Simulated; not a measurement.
# Tb2Ge2, a composed functional: a self-consistent calculation at fixed positions

Program: an electronic-structure code (development build), plane waves with its own PAW datasets. The cell matches entry 1539234 of the Crystallography Open Database, at 1.036 times its volume per atom.

## Input

Lengths are in Å, energies in eV and positions fractional. Keys for the starting density, mixing and convergence are left out.

```yaml
crystal:
  lattice:
    - [2.1657341, 5.39976209, 0.0]
    - [2.1657341, -5.39976209, 0.0]
    - [0.0, 0.0, -3.96643068]
  atoms:
    - { symbol: Tb, position: [0.1413, 0.8587, 0.75] }
    - { symbol: Tb, position: [0.8587, 0.1413, 0.25] }
    - { symbol: Ge, position: [0.422, 0.578, 0.75] }
    - { symbol: Ge, position: [0.578, 0.422, 0.25] }
kpoints:
  mp_grid: { grid: [5, 5, 5], shift: [0.5, 0.5, 0.0] }
magnetization:
  spin_polarized: false
scf:
  occupations: { method: fermi_dirac, width: 0.0303 }
  lower_state_search: "off"
hamiltonian:
  pseudopotentials: { kind: paw }
  xc:
    exchange: { pbe: { weight: 1.0, kappa: 0.488, mu: 0.2221 } }
    correlation: pbe
basis:
  ecutwfc: 420
```

## Result

- Free energy: -28438.0487 eV per cell, -7109.5122 eV per atom (its zero depends on the PAW datasets)
- Energy extrapolated to zero smearing: -28437.9254 eV per cell
- Valence electrons: 66
- k-points at the start of the run: 27
- Spin: not polarised

Electrons near each atom are the smooth valence density's integral over a sphere (radii in Å: Tb 1.40, Ge 1.40). The spheres may overlap, only waves up to 11 Å⁻¹ are summed, and the values aren't ionic charges.

| Atom | Electrons |
|---|---|
| Tb 1 | 16.90 |
| Tb 2 | 16.90 |
| Ge 3 | 13.10 |
| Ge 4 | 13.10 |

Long-wave Fourier components of the smooth valence density, as its integral over the cell times exp(-iG·r), in electrons:

| h k l | d, Å | Re | Im |
|---|---|---|---|
| 1 -1 0 | 5.400 | 7.25 | 0.00 |
| 0 1 0 | 4.020 | -1.99 | 0.00 |
| 1 0 0 | 4.020 | -1.99 | 0.00 |
| 1 -1 1 | 3.197 | 7.07 | 0.00 |
| 1 -1 -1 | 3.197 | -7.07 | 0.00 |
| 0 1 1 | 2.824 | -26.0 | 0.00 |
| 0 1 -1 | 2.824 | 26.0 | 0.00 |
| 1 0 1 | 2.824 | 26.0 | 0.00 |
| 1 0 -1 | 2.824 | -26.0 | 0.00 |
| 1 -2 0 | 2.768 | -21.1 | 0.00 |
| 2 -1 0 | 2.768 | -21.1 | 0.00 |
| 2 -2 0 | 2.700 | -26.7 | 0.00 |
| 1 -2 1 | 2.270 | 24.2 | 0.00 |
| 1 -2 -1 | 2.270 | -24.2 | 0.00 |

This state isn't known to be the ground state.
